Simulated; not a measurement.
# Cu6P2Se8, RPBE: a self-consistent calculation at fixed positions

Program: an electronic-structure code (development build), plane waves with its own PAW datasets. The cell is strained, with displaced atoms. It was generated, and needn't be a real material.

## Input

Lengths are in Å, energies in eV and positions fractional. Keys for the starting density, mixing and convergence are left out.

```yaml
crystal:
  lattice:
    - [7.463663, 0.103928, 0.181359]
    - [0.08994, 6.740463, -0.039442]
    - [0.150351, -0.037784, 6.719254]
  atoms:
    - { symbol: Cu, position: [0.991803, 0.16109, 0.492938] }
    - { symbol: Cu, position: [0.503807, 0.843819, 0.994801] }
    - { symbol: Cu, position: [0.246816, 0.312068, 0.046206] }
    - { symbol: Cu, position: [0.284408, 0.648542, 0.514676] }
    - { symbol: Cu, position: [0.739186, 0.337531, 0.021838] }
    - { symbol: Cu, position: [0.768887, 0.655799, 0.471015] }
    - { symbol: P, position: [0.973762, 0.816006, 0.010477] }
    - { symbol: P, position: [0.506257, 0.228489, 0.489057] }
    - { symbol: Se, position: [0.025061, 0.823641, 0.343288] }
    - { symbol: Se, position: [0.496054, 0.127635, 0.867658] }
    - { symbol: Se, position: [0.010349, 0.150896, 0.895398] }
    - { symbol: Se, position: [0.467686, 0.842685, 0.399761] }
    - { symbol: Se, position: [0.278233, 0.335214, 0.370007] }
    - { symbol: Se, position: [0.262193, 0.692354, 0.872588] }
    - { symbol: Se, position: [0.739287, 0.352933, 0.379207] }
    - { symbol: Se, position: [0.749801, 0.668014, 0.868957] }
kpoints:
  mp_grid: { grid: [3, 3, 3], shift: [0.5, 0.0, 0.5] }
magnetization:
  spin_polarized: false
scf:
  occupations: { method: gaussian, width: 0.03 }
  lower_state_search: "off"
hamiltonian:
  pseudopotentials: { kind: paw }
  xc: rpbe
basis:
  ecutwfc: 420
```

## Result

- Free energy: -85098.8481 eV per cell, -5318.6780 eV per atom (its zero depends on the PAW datasets)
- Energy extrapolated to zero smearing: -85098.8481 eV per cell
- Valence electrons: 252
- k-points at the start of the run: 14
- Spin: not polarised

Electrons near each atom are the smooth valence density's integral over a sphere (radii in Å: Cu 1.40, P 1.39, Se 1.40). The spheres may overlap, only waves up to 11 Å⁻¹ are summed, and the values aren't ionic charges.

| Atom | Electrons |
|---|---|
| Cu 1 | 18.36 |
| Cu 2 | 18.98 |
| Cu 3 | 18.68 |
| Cu 4 | 19.02 |
| Cu 5 | 18.50 |
| Cu 6 | 18.71 |
| P 7 | 4.65 |
| P 8 | 5.10 |
| Se 9 | 15.16 |
| Se 10 | 15.23 |
| Se 11 | 15.07 |
| Se 12 | 15.24 |
| Se 13 | 15.54 |
| Se 14 | 15.09 |
| Se 15 | 15.55 |
| Se 16 | 15.20 |

Long-wave Fourier components of the smooth valence density, as the integral over the cell of the density times exp(-iG·r), in electrons:

| h k l | d, Å | Re | Im |
|---|---|---|---|
| 1 0 0 | 7.456 | -7.45 | -3.98 |
| 0 1 0 | 6.738 | -10.4 | 1.87 |
| 0 0 1 | 6.713 | 0.58 | -10.4 |
| 1 0 1 | 5.109 | -21.2 | -3.48 |
| 1 1 0 | 5.069 | 2.75 | -29.0 |
| 1 -1 0 | 4.932 | -0.39 | 14.0 |
| 1 0 -1 | 4.876 | -19.0 | 7.32 |
| 0 1 -1 | 4.786 | 20.7 | -29.0 |
| 0 1 1 | 4.726 | 2.49 | -12.4 |
| 1 1 1 | 4.090 | -15.9 | -2.39 |
| 1 -1 1 | 4.053 | -19.2 | -9.55 |
| 1 1 -1 | 4.002 | -23.4 | -2.19 |
| 1 -1 -1 | 3.901 | -2.74 | 6.31 |
| 2 0 0 | 3.728 | -25.8 | 13.6 |

This state isn't known to be the ground state.
